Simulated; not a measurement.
# Ba2O4, HSE06: a self-consistent calculation at fixed positions

Program: an electronic-structure code (development build), plane waves with its own PAW datasets. The cell is strained, with displaced atoms. It was generated, and needn't be a real material.

## Input

Lengths are in Å, energies in eV and positions fractional. Keys for the starting density, mixing and convergence are left out.

```yaml
crystal:
  lattice:
    - [-1.80866, 1.819172, 3.265783]
    - [3.647103, 0.010699, 0.010703]
    - [1.830058, 5.463222, -3.256983]
  atoms:
    - { symbol: Ba, position: [0.012176, 0.004294, 0.002695] }
    - { symbol: Ba, position: [0.498983, 0.00074, 0.498805] }
    - { symbol: O, position: [0.087257, 0.409702, 0.308269] }
    - { symbol: O, position: [0.6024, 0.393398, 0.803074] }
    - { symbol: O, position: [0.427151, 0.621589, 0.182826] }
    - { symbol: O, position: [0.912621, 0.612595, 0.693479] }
kpoints:
  mp_grid: { grid: [3, 4, 2], shift: [0, 0, 0] }
magnetization:
  spin_polarized: false
scf:
  occupations: { method: fermi_dirac }
hamiltonian:
  pseudopotentials: { kind: paw }
  xc: hse06
basis:
  ecutwfc: 420
```

## Result

The hybrid ran on the mesh above. Its free energy and density were then corrected to a 5×6×3 mesh, by adding the change that a PBE run showed between the two meshes.

- Free energy: -14178.1698 eV per cell, -2363.0283 eV per atom (its zero depends on the PAW datasets)
- Valence electrons: 44
- k-points at the start of the run: 14
- Spin: not polarised

Electrons near each atom are the smooth valence density's integral over a sphere (radii in Å: Ba 1.40, O 0.95). The spheres may overlap, only waves up to 11 Å⁻¹ are summed, and the values aren't ionic charges.

| Atom | Electrons |
|---|---|
| Ba 1 | 7.49 |
| Ba 2 | 7.48 |
| O 3 | 5.70 |
| O 4 | 5.89 |
| O 5 | 5.69 |
| O 6 | 5.89 |

Long-wave Fourier components of the smooth valence density, as the integral over the cell of the density times exp(-iG·r), in electrons:

| h k l | d, Å | Re | Im |
|---|---|---|---|
| 0 0 1 | 6.356 | 0.18 | 0.03 |
| 1 0 0 | 3.744 | 0.04 | 0.36 |
| 1 0 -1 | 3.269 | 10.9 | -0.43 |
| 0 1 0 | 3.193 | -6.51 | 0.72 |
| 1 0 1 | 3.184 | -6.85 | 0.09 |
| 0 0 2 | 3.178 | -5.81 | -0.59 |
| 1 -1 -1 | 3.177 | -6.09 | 0.02 |
| 0 1 1 | 3.176 | 0.55 | -0.02 |
| 1 -1 0 | 3.154 | -0.70 | -0.61 |
| 0 1 -1 | 2.612 | -0.36 | 0.20 |
| 1 -1 -2 | 2.607 | 0.22 | 1.48 |
| 0 1 2 | 2.584 | 20.7 | -0.43 |
| 1 -1 1 | 2.569 | 20.5 | 0.38 |
| 1 0 -2 | 2.459 | -0.18 | -1.43 |

This state isn't known to be the ground state.
